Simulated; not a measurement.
# Lu6Mo2Fe, PBE with spin-orbit coupling: a self-consistent calculation at fixed positions

Program: an electronic-structure code (development build), plane waves with its own PAW datasets. The cell is a known structure type with other elements put in, at an estimated volume. It was generated, and needn't be a real material.

## Input

Lengths are in Å, energies in eV and positions fractional. Keys for the starting density, mixing and convergence are left out.

```yaml
crystal:
  lattice:
    - [7.670732, 0.0, 0.0]
    - [-3.835366, 6.643051, 0.0]
    - [0.0, 0.0, 3.951209]
  atoms:
    - { symbol: Lu, position: [0.608, 0.0, 0.5] }
    - { symbol: Lu, position: [0.392, 0.392, 0.5] }
    - { symbol: Lu, position: [0.0, 0.608, 0.5] }
    - { symbol: Mo, position: [0.3333, 0.6667, 0.0] }
    - { symbol: Mo, position: [0.6667, 0.3333, 0.0] }
    - { symbol: Lu, position: [0.236, 0.0, 0.0] }
    - { symbol: Lu, position: [0.764, 0.764, 0.0] }
    - { symbol: Lu, position: [0.0, 0.236, 0.0] }
    - { symbol: Fe, position: [0.0, 0.0, 0.5] }
kpoints:
  mp_grid: { grid: [3, 3, 5], shift: [0.0, 0.0, 0.5] }
magnetization:
  noncollinear: true
  spin_orbit: true
scf:
  occupations: { method: fermi_dirac }
hamiltonian:
  pseudopotentials: { kind: paw_fr }
  xc: pbe
basis:
  ecutwfc: 420
```

## Result

- Free energy: -102890.5773 eV per cell, -11432.2864 eV per atom (its zero depends on the PAW datasets)
- Energy extrapolated to zero smearing: -102890.4015 eV per cell
- Valence electrons: 194
- k-points at the start of the run: 12
- Spin: spinor wavefunctions, with every site's spin moment under 0.01 μB

Electrons near each atom are the smooth valence density's integral over a sphere (radii in Å: Lu 1.40, Mo 1.40, Fe 1.40). The spheres may overlap, only waves up to 11 Å⁻¹ are summed, and the values aren't ionic charges.

| Atom | Electrons |
|---|---|
| Lu 1 | 22.92 |
| Lu 2 | 22.92 |
| Lu 3 | 22.92 |
| Mo 4 | 12.58 |
| Mo 5 | 12.58 |
| Lu 6 | 23.10 |
| Lu 7 | 23.10 |
| Lu 8 | 23.10 |
| Fe 9 | 15.99 |

Long-wave Fourier components of the smooth valence density, as its integral over the cell times exp(-iG·r), in electrons:

| h k l | d, Å | Re | Im |
|---|---|---|---|
| 0 1 0 | 6.643 | 16.7 | 0.00 |
| 1 0 0 | 6.643 | 16.7 | 0.00 |
| 1 -1 0 | 6.643 | 16.7 | 0.00 |
| 0 0 1 | 3.951 | 6.54 | 0.00 |
| 1 1 0 | 3.835 | -9.62 | 8.08 |
| 1 -2 0 | 3.835 | -9.62 | 8.08 |
| 2 -1 0 | 3.835 | -9.62 | -8.08 |
| 0 1 1 | 3.396 | 10.9 | 0.00 |
| 0 1 -1 | 3.396 | 10.9 | 0.00 |
| 1 0 1 | 3.396 | 10.9 | 0.00 |
| 1 0 -1 | 3.396 | 10.9 | 0.00 |
| 1 -1 1 | 3.396 | 10.9 | 0.00 |
| 1 -1 -1 | 3.396 | 10.9 | 0.00 |
| 0 2 0 | 3.321 | 11.9 | 0.00 |

This state isn't known to be the ground state.
